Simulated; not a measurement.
# Sb4Y2Pd2, r2SCAN: a self-consistent calculation at fixed positions

Program: an electronic-structure code (development build), plane waves with its own PAW datasets. The cell is a known structure type with other elements put in, then strained and with its atoms displaced. It was generated, and needn't be a real material.

## Input

Lengths are in Å, energies in eV and positions fractional. Keys for the starting density, mixing and convergence are left out.

```yaml
crystal:
  lattice:
    - [4.435677, 0.076204, 0.019932]
    - [0.076204, 4.308859, -0.003593]
    - [0.043723, -0.007883, 9.62247]
  atoms:
    - { symbol: Sb, position: [0.754531, 0.258816, 0.482405] }
    - { symbol: Sb, position: [0.247372, 0.71063, 0.493372] }
    - { symbol: Sb, position: [0.207491, 0.303054, 0.651578] }
    - { symbol: Sb, position: [0.747143, 0.790775, 0.358683] }
    - { symbol: "Y", position: [0.250323, 0.261084, 0.257965] }
    - { symbol: "Y", position: [0.74902, 0.766889, 0.744989] }
    - { symbol: Pd, position: [0.791405, 0.287336, 0.998477] }
    - { symbol: Pd, position: [0.274272, 0.743297, 0.995355] }
kpoints:
  mp_grid: { grid: [4, 4, 2], shift: [0.0, 0.5, 0.5] }
magnetization:
  spin_polarized: false
scf:
  occupations: { method: fermi_dirac, width: 0.1149 }
  lower_state_search: "off"
hamiltonian:
  pseudopotentials: { kind: paw }
  xc: r2scan
basis:
  ecutwfc: 500
```

## Result

- Free energy: -47678.8219 eV per cell, -5959.8527 eV per atom (its zero depends on the PAW datasets)
- Energy extrapolated to zero smearing: -47678.7072 eV per cell
- Valence electrons: 118
- k-points at the start of the run: 16
- Spin: not polarised

Electrons near each atom are the smooth valence density's integral over a sphere (radii in Å: Sb 1.40, Y 1.40, Pd 1.40). The spheres may overlap, only waves up to 11 Å⁻¹ are summed, and the values aren't ionic charges.

| Atom | Electrons |
|---|---|
| Sb 1 | 13.86 |
| Sb 2 | 13.86 |
| Sb 3 | 13.62 |
| Sb 4 | 13.77 |
| Y 5 | 8.91 |
| Y 6 | 8.83 |
| Pd 7 | 17.04 |
| Pd 8 | 17.04 |

Long-wave Fourier components of the smooth valence density, as its integral over the cell times exp(-iG·r), in electrons:

| h k l | d, Å | Re | Im |
|---|---|---|---|
| 0 0 1 | 9.622 | -11.4 | -0.91 |
| 0 0 2 | 4.811 | 31.8 | 5.48 |
| 1 0 0 | 4.434 | 4.83 | 0.01 |
| 0 1 0 | 4.307 | -7.99 | 0.22 |
| 1 0 1 | 4.041 | 3.72 | 1.56 |
| 1 0 -1 | 4.013 | -4.82 | -3.26 |
| 0 1 -1 | 3.934 | -2.14 | 3.82 |
| 0 1 1 | 3.928 | 1.60 | -3.58 |
| 1 0 2 | 3.275 | -16.8 | -1.92 |
| 1 0 -2 | 3.246 | 18.6 | 3.11 |
| 0 1 -2 | 3.212 | 9.56 | -3.41 |
| 0 0 3 | 3.207 | 25.1 | -4.56 |
| 0 1 2 | 3.206 | -21.2 | 6.01 |
| 1 1 0 | 3.144 | 11.7 | -1.69 |

This state isn't known to be the ground state.
